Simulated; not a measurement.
# HgSnCu2S4, r2SCAN +U: a self-consistent calculation at fixed positions

Program: an electronic-structure code (development build), plane waves with its own PAW datasets. The cell matches entry 2312276 of the Crystallography Open Database, at 1.028 times its volume per atom.

## Input

Lengths are in Å, energies in eV and positions fractional. Keys for the starting density, mixing and convergence are left out.

```yaml
crystal:
  lattice:
    - [-2.81535325, 2.81535325, 5.47953983]
    - [2.81535325, -2.81535325, 5.47953983]
    - [2.81535325, 2.81535325, -5.47953983]
  atoms:
    - { symbol: Hg, position: [0.0, 0.0, 0.0] }
    - { symbol: Sn, position: [0.5, 0.5, 0.0] }
    - { symbol: Cu, position: [0.25, 0.75, 0.5] }
    - { symbol: Cu, position: [0.75, 0.25, 0.5] }
    - { symbol: S, position: [0.60342, 0.60342, 0.4804] }
    - { symbol: S, position: [0.39658, 0.87698, 0.0] }
    - { symbol: S, position: [0.12302, 0.12302, 0.5196] }
    - { symbol: S, position: [0.87698, 0.39658, 0.0] }
kpoints:
  mp_grid: { grid: [4, 4, 5], shift: [0.5, 0.5, 0.0] }
magnetization:
  spin_polarized: true
scf:
  occupations: { method: fermi_dirac, width: 0.0216 }
hamiltonian:
  pseudopotentials: { kind: paw }
  xc: r2scan
  hubbard:
    projectors: all-electron-ortho-atomic
    sites: [{ species: Cu, l: d, u_eff: 3.17 }]
basis:
  ecutwfc: 500
```

## Result

- Free energy: -36754.7292 eV per cell, -4594.3412 eV per atom (its zero depends on the PAW datasets)
- Energy extrapolated to zero smearing: -36754.7292 eV per cell
- Valence electrons: 96
- k-points at the start of the run: 26
- Spin: collinear, with every site's spin moment under 0.01 μB

Electrons near each atom are the smooth valence density's integral over a sphere (radii in Å: Hg 1.40, Sn 1.40, Cu 1.40, S 1.32). The spheres may overlap, only waves up to 11 Å⁻¹ are summed, and the values aren't ionic charges.

| Atom | Electrons |
|---|---|
| Hg 1 | 18.57 |
| Sn 2 | 12.29 |
| Cu 3 | 18.63 |
| Cu 4 | 18.63 |
| S 5 | 5.41 |
| S 6 | 5.41 |
| S 7 | 5.41 |
| S 8 | 5.41 |

Long-wave Fourier components of the smooth valence density, as its integral over the cell times exp(-iG·r), in electrons:

| h k l | d, Å | Re | Im |
|---|---|---|---|
| 1 1 -1 | 5.479 | -9.06 | 0.00 |
| 0 1 0 | 5.008 | 4.86 | 0.00 |
| 0 1 -1 | 5.008 | 4.86 | 0.00 |
| 1 0 0 | 5.008 | 4.86 | 0.00 |
| 1 0 -1 | 5.008 | 4.86 | 0.00 |
| 0 0 1 | 3.982 | -7.55 | 0.00 |
| 1 -1 0 | 3.982 | -7.55 | 0.00 |
| 0 2 -1 | 3.221 | 51.8 | 11.6 |
| 1 1 0 | 3.221 | 51.8 | -11.6 |
| 2 0 -1 | 3.221 | 51.8 | 11.6 |
| 1 1 -2 | 3.221 | 51.8 | -11.6 |
| 1 2 -2 | 3.065 | 5.13 | 0.00 |
| 1 2 -1 | 3.065 | 5.13 | 0.00 |
| 2 1 -1 | 3.065 | 5.13 | 0.00 |

This state isn't known to be the ground state.
